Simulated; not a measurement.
# SnYbNi2, PBE: a self-consistent calculation at fixed positions

Program: an electronic-structure code (development build), plane waves with its own PAW datasets. The cell matches entry 1522917 of the Crystallography Open Database, at 1.020 times its volume per atom.

## Input

Lengths are in Å, energies in eV and positions fractional. Keys for the starting density, mixing and convergence are left out.

```yaml
crystal:
  lattice:
    - [0.0, 3.19809, 3.19809]
    - [3.19809, 0.0, 3.19809]
    - [3.19809, 3.19809, 0.0]
  atoms:
    - { symbol: Sn, position: [0.0, 0.0, 0.0] }
    - { symbol: Yb, position: [0.5, 0.5, 0.5] }
    - { symbol: Ni, position: [0.25, 0.25, 0.25] }
    - { symbol: Ni, position: [0.75, 0.75, 0.75] }
kpoints:
  mp_grid: { grid: [5, 5, 5], shift: [0.0, 0.0, 0.0] }
magnetization:
  spin_polarized: false
scf:
  occupations: { method: fermi_dirac }
  lower_state_search: "off"
hamiltonian:
  pseudopotentials: { kind: paw }
  xc: pbe
basis:
  ecutwfc: 420
```

## Result

- Free energy: -31500.0211 eV per cell, -7875.0053 eV per atom (its zero depends on the PAW datasets)
- Energy extrapolated to zero smearing: -31499.9125 eV per cell
- Valence electrons: 74
- k-points at the start of the run: 10
- Spin: not polarised

Electrons near each atom are the smooth valence density's integral over a sphere (radii in Å: Sn 1.40, Yb 1.40, Ni 1.38). The spheres may overlap, only waves up to 11 Å⁻¹ are summed, and the values aren't ionic charges.

| Atom | Electrons |
|---|---|
| Sn 1 | 12.41 |
| Yb 2 | 22.29 |
| Ni 3 | 17.63 |
| Ni 4 | 17.63 |

Long-wave Fourier components of the smooth valence density, as its integral over the cell times exp(-iG·r), in electrons:

| h k l | d, Å | Re | Im |
|---|---|---|---|
| 0 0 1 | 3.693 | -8.78 | 0.00 |
| 0 1 0 | 3.693 | -8.78 | 0.00 |
| 1 0 0 | 3.693 | -8.78 | 0.00 |
| 1 1 1 | 3.693 | -8.78 | 0.00 |
| 0 1 1 | 3.198 | -2.46 | 0.00 |
| 1 0 1 | 3.198 | -2.46 | 0.00 |
| 1 1 0 | 3.198 | -2.46 | 0.00 |
| 0 1 -1 | 2.261 | 42.4 | 0.00 |
| 1 0 -1 | 2.261 | 42.4 | 0.00 |
| 1 1 2 | 2.261 | 42.4 | 0.00 |
| 1 2 1 | 2.261 | 42.4 | 0.00 |
| 1 -1 0 | 2.261 | 42.4 | 0.00 |
| 2 1 1 | 2.261 | 42.4 | 0.00 |
| 0 1 2 | 1.929 | -6.44 | 0.00 |

This state isn't known to be the ground state.
